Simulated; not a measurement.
# TeSbHGa, Hartree-Fock: a self-consistent calculation at fixed positions

Program: an electronic-structure code (development build), plane waves with its own PAW datasets. The cell is a known structure type with other elements put in, at an estimated volume. It was generated, and needn't be a real material.

## Input

Lengths are in Å, energies in eV and positions fractional. Keys for the starting density, mixing and convergence are left out.

```yaml
crystal:
  lattice:
    - [4.499961, 0.0, 0.0]
    - [-2.24998, 3.897085, 0.0]
    - [0.0, 0.0, 5.210956]
  atoms:
    - { symbol: Te, position: [0.0, 0.0, 0.0] }
    - { symbol: Sb, position: [0.3333, 0.6667, 0.4521] }
    - { symbol: H, position: [0.6667, 0.3333, 0.9366] }
    - { symbol: Ga, position: [0.6667, 0.3333, 0.6006] }
kpoints:
  mp_grid: { grid: [3, 3, 2], shift: [0, 0, 0] }
magnetization:
  spin_polarized: false
scf:
  occupations: { method: methfessel_paxton, width: 0.0131 }
hamiltonian:
  pseudopotentials: { kind: paw }
  xc: hf
basis:
  ecutwfc: 420
```

## Result

The hybrid ran on the mesh above. Its free energy and density were then corrected to a 5×5×4 mesh, by adding the change that a PBE run showed between the two meshes.

- Free energy: -17098.3373 eV per cell, -4274.5843 eV per atom (its zero depends on the PAW datasets)
- Valence electrons: 45
- k-points at the start of the run: 8
- Spin: not polarised

Electrons near each atom are the smooth valence density's integral over a sphere (radii in Å: Te 1.40, Sb 1.40, H 0.66, Ga 1.40). The spheres may overlap, only waves up to 11 Å⁻¹ are summed, and the values aren't ionic charges.

| Atom | Electrons |
|---|---|
| Te 1 | 13.82 |
| Sb 2 | 12.97 |
| H 3 | 0.61 |
| Ga 4 | 11.91 |

Long-wave Fourier components of the smooth valence density, as its integral over the cell times exp(-iG·r), in electrons:

| h k l | d, Å | Re | Im |
|---|---|---|---|
| 0 0 1 | 5.211 | -6.80 | 3.31 |
| 1 0 0 | 3.897 | 0.52 | 0.33 |
| 0 1 0 | 3.897 | 0.52 | -0.33 |
| 1 -1 0 | 3.897 | 0.51 | -0.33 |
| 1 0 1 | 3.121 | 10.0 | 0.11 |
| 1 0 -1 | 3.121 | 24.7 | 3.15 |
| 0 1 1 | 3.121 | 24.7 | -3.15 |
| 0 1 -1 | 3.121 | 10.0 | -0.11 |
| 1 -1 1 | 3.121 | 24.7 | -3.15 |
| 1 -1 -1 | 3.121 | 10.0 | -0.11 |
| 0 0 2 | 2.606 | 17.4 | -3.15 |
| 1 1 0 | 2.250 | 21.7 | 0.00 |
| 2 -1 0 | 2.250 | 21.7 | 0.00 |
| 1 -2 0 | 2.250 | 21.7 | 0.00 |

This state isn't known to be the ground state.
